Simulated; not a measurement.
# C2Zr2, PBE: a self-consistent calculation at fixed positions

Program: an electronic-structure code (development build), plane waves with its own PAW datasets. The cell is strained, with displaced atoms. It was generated, and needn't be a real material.

## Input

Lengths are in Å, energies in eV and positions fractional. Keys for the starting density, mixing and convergence are left out.

```yaml
crystal:
  lattice:
    - [-2.264211, 4.660104, 2.411235]
    - [2.299191, 0.02001, 2.406194]
    - [2.29345, 2.331795, 0.025752]
  atoms:
    - { symbol: C, position: [0.977455, 0.006208, 0.995646] }
    - { symbol: C, position: [0.472871, 0.447297, 0.044688] }
    - { symbol: Zr, position: [0.246475, 0.75556, 0.491082] }
    - { symbol: Zr, position: [0.745669, 0.153742, 0.555818] }
kpoints:
  mp_grid: { grid: [4, 6, 7], shift: [0.5, 0.5, 0.5] }
magnetization:
  spin_polarized: false
scf:
  occupations: { method: fermi_dirac }
  lower_state_search: "off"
hamiltonian:
  pseudopotentials: { kind: paw }
  xc: pbe
basis:
  ecutwfc: 420
```

## Result

- Free energy: -8872.3901 eV per cell, -2218.0975 eV per atom (its zero depends on the PAW datasets)
- Energy extrapolated to zero smearing: -8872.3824 eV per cell
- Valence electrons: 32
- k-points at the start of the run: 84
- Spin: not polarised

Electrons near each atom are the smooth valence density's integral over a sphere (radii in Å: C 1.06, Zr 1.40). The spheres may overlap, only waves up to 11 Å⁻¹ are summed, and the values aren't ionic charges.

| Atom | Electrons |
|---|---|
| C 1 | 3.91 |
| C 2 | 3.87 |
| Zr 3 | 10.36 |
| Zr 4 | 10.41 |

Long-wave Fourier components of the smooth valence density, as its integral over the cell times exp(-iG·r), in electrons:

| h k l | d, Å | Re | Im |
|---|---|---|---|
| 1 0 0 | 5.386 | -0.03 | -0.10 |
| 0 1 0 | 2.865 | 3.58 | 0.11 |
| 1 0 1 | 2.800 | -2.20 | 0.91 |
| 0 1 1 | 2.788 | -1.25 | -0.31 |
| 1 1 1 | 2.720 | -6.02 | -0.92 |
| 2 0 0 | 2.693 | -6.27 | 0.84 |
| 1 -1 0 | 2.689 | -5.28 | 2.61 |
| 0 0 1 | 2.681 | -5.81 | 0.95 |
| 1 1 0 | 2.394 | 11.3 | 3.61 |
| 2 0 1 | 2.326 | 11.4 | -0.12 |
| 1 -1 -1 | 2.288 | 11.2 | -0.41 |
| 2 1 1 | 2.179 | 0.96 | 0.02 |
| 1 0 -1 | 2.134 | 1.60 | -0.20 |
| 2 -1 0 | 2.115 | -2.21 | 0.94 |

This state isn't known to be the ground state.
